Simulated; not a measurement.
# Rh2Ga3VCl2, PBE: a self-consistent calculation at fixed positions

Program: an electronic-structure code (development build), plane waves with its own PAW datasets. The cell is a stack of two films. It was generated, and needn't be a real material.

## Input

Lengths are in Å, energies in eV and positions fractional. Keys for the starting density, mixing and convergence are left out.

```yaml
crystal:
  lattice:
    - [6.214194, 0.134948, -0.140447]
    - [0.583458, -3.79143, -0.039407]
    - [-0.147476, 0.041882, 6.60237]
  atoms:
    - { symbol: Rh, position: [0.016222, 0.271624, 0.368708] }
    - { symbol: Rh, position: [0.295109, 0.642064, 0.388199] }
    - { symbol: Ga, position: [0.983014, 0.777924, 0.127221] }
    - { symbol: Ga, position: [0.344482, 0.108691, 0.108564] }
    - { symbol: Ga, position: [0.631187, 0.472015, 0.145912] }
    - { symbol: V, position: [0.356437, 0.262068, 0.75524] }
    - { symbol: Cl, position: [0.619598, 0.7709, 0.902972] }
    - { symbol: Cl, position: [0.113329, 0.75793, 0.614806] }
kpoints:
  mp_grid: { grid: [3, 5, 3], shift: [0.0, 0.5, 0.0] }
magnetization:
  spin_polarized: false
scf:
  occupations: { method: fermi_dirac }
  lower_state_search: "off"
hamiltonian:
  pseudopotentials: { kind: paw }
  xc: pbe
basis:
  ecutwfc: 420
```

## Result

- Free energy: -29221.1420 eV per cell, -3652.6428 eV per atom (its zero depends on the PAW datasets)
- Energy extrapolated to zero smearing: -29220.9967 eV per cell
- Valence electrons: 100
- k-points at the start of the run: 23
- Spin: not polarised

Electrons near each atom are the smooth valence density's integral over a sphere (radii in Å: Rh 1.40, Ga 1.40, V 1.40, Cl 1.28). The spheres may overlap, only waves up to 11 Å⁻¹ are summed, and the values aren't ionic charges.

| Atom | Electrons |
|---|---|
| Rh 1 | 16.43 |
| Rh 2 | 17.01 |
| Ga 3 | 12.15 |
| Ga 4 | 12.33 |
| Ga 5 | 12.58 |
| V 6 | 11.94 |
| Cl 7 | 6.54 |
| Cl 8 | 6.86 |

Long-wave Fourier components of the smooth valence density, as its integral over the cell times exp(-iG·r), in electrons:

| h k l | d, Å | Re | Im |
|---|---|---|---|
| 0 0 1 | 6.597 | 3.32 | -27.6 |
| 1 0 0 | 6.158 | 1.03 | -24.8 |
| 1 0 -1 | 4.600 | -14.5 | 26.4 |
| 1 0 1 | 4.409 | -13.6 | 2.93 |
| 0 1 0 | 3.803 | -9.91 | -1.65 |
| 1 1 0 | 3.442 | 0.14 | 0.49 |
| 0 1 -1 | 3.315 | 5.10 | -5.63 |
| 0 0 2 | 3.298 | -6.87 | -4.66 |
| 0 1 1 | 3.275 | 11.0 | 8.68 |
| 1 1 -1 | 3.099 | -1.45 | 13.0 |
| 2 0 0 | 3.079 | 5.04 | 6.15 |
| 1 -1 0 | 3.062 | 8.67 | -10.4 |
| 1 1 1 | 3.007 | -22.5 | -10.0 |
| 1 0 -2 | 2.961 | -4.03 | -2.21 |

This state isn't known to be the ground state.
